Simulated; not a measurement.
# HSiGaCa, PBE0 with spin-orbit coupling: a self-consistent calculation at fixed positions

Program: an electronic-structure code (development build), plane waves with its own PAW datasets. The cell matches entry 4124017 of the Crystallography Open Database, at 1.002 times its volume per atom.

## Input

Lengths are in Å, energies in eV and positions fractional. Keys for the starting density, mixing and convergence are left out.

```yaml
crystal:
  lattice:
    - [4.093746, 0.0, 0.0]
    - [-2.046873, 3.545291, 0.0]
    - [0.0, 0.0, 4.76588]
  atoms:
    - { symbol: H, position: [0.6667, 0.3333, 0.925] }
    - { symbol: Si, position: [0.3333, 0.6667, 0.4337] }
    - { symbol: Ga, position: [0.6667, 0.3333, 0.5568] }
    - { symbol: Ca, position: [0.0, 0.0, 0.0] }
kpoints:
  mp_grid: { grid: [3, 3, 2], shift: [0, 0, 0] }
magnetization:
  noncollinear: true
  spin_orbit: true
scf:
  occupations: { method: gaussian, width: 0.0213 }
hamiltonian:
  pseudopotentials: { kind: paw_fr }
  xc: pbe0
basis:
  ecutwfc: 420
```

## Result

The hybrid ran on the mesh above. Its free energy and density were then corrected to a 5×5×4 mesh, by adding the change that a PBE run showed between the two meshes.

- Free energy: -6254.6061 eV per cell, -1563.6515 eV per atom (its zero depends on the PAW datasets)
- Valence electrons: 28
- k-points at the start of the run: 8
- Spin: spinor wavefunctions, with every site's spin moment under 0.01 μB

Electrons near each atom are the smooth valence density's integral over a sphere (radii in Å: H 0.66, Si 1.40, Ga 1.40, Ca 1.40). The spheres may overlap, only waves up to 11 Å⁻¹ are summed, and the values aren't ionic charges.

| Atom | Electrons |
|---|---|
| H 1 | 0.68 |
| Si 2 | 3.40 |
| Ga 3 | 12.26 |
| Ca 4 | 8.39 |

Long-wave Fourier components of the smooth valence density, as its integral over the cell times exp(-iG·r), in electrons:

| h k l | d, Å | Re | Im |
|---|---|---|---|
| 0 0 1 | 4.766 | -4.28 | 3.21 |
| 0 1 0 | 3.545 | 0.09 | -7.77 |
| 1 0 0 | 3.545 | 0.09 | 7.77 |
| 1 -1 0 | 3.545 | 0.08 | -7.76 |
| 0 1 1 | 2.845 | 12.8 | 4.41 |
| 0 1 -1 | 2.845 | 6.27 | 7.41 |
| 1 0 1 | 2.845 | 6.27 | -7.41 |
| 1 0 -1 | 2.845 | 12.8 | -4.41 |
| 1 -1 1 | 2.845 | 12.8 | 4.41 |
| 1 -1 -1 | 2.845 | 6.27 | 7.41 |
| 0 0 2 | 2.383 | 11.1 | -4.46 |
| 1 1 0 | 2.047 | 11.2 | 0.00 |
| 1 -2 0 | 2.047 | 11.2 | 0.00 |
| 2 -1 0 | 2.047 | 11.2 | 0.00 |

This state isn't known to be the ground state.
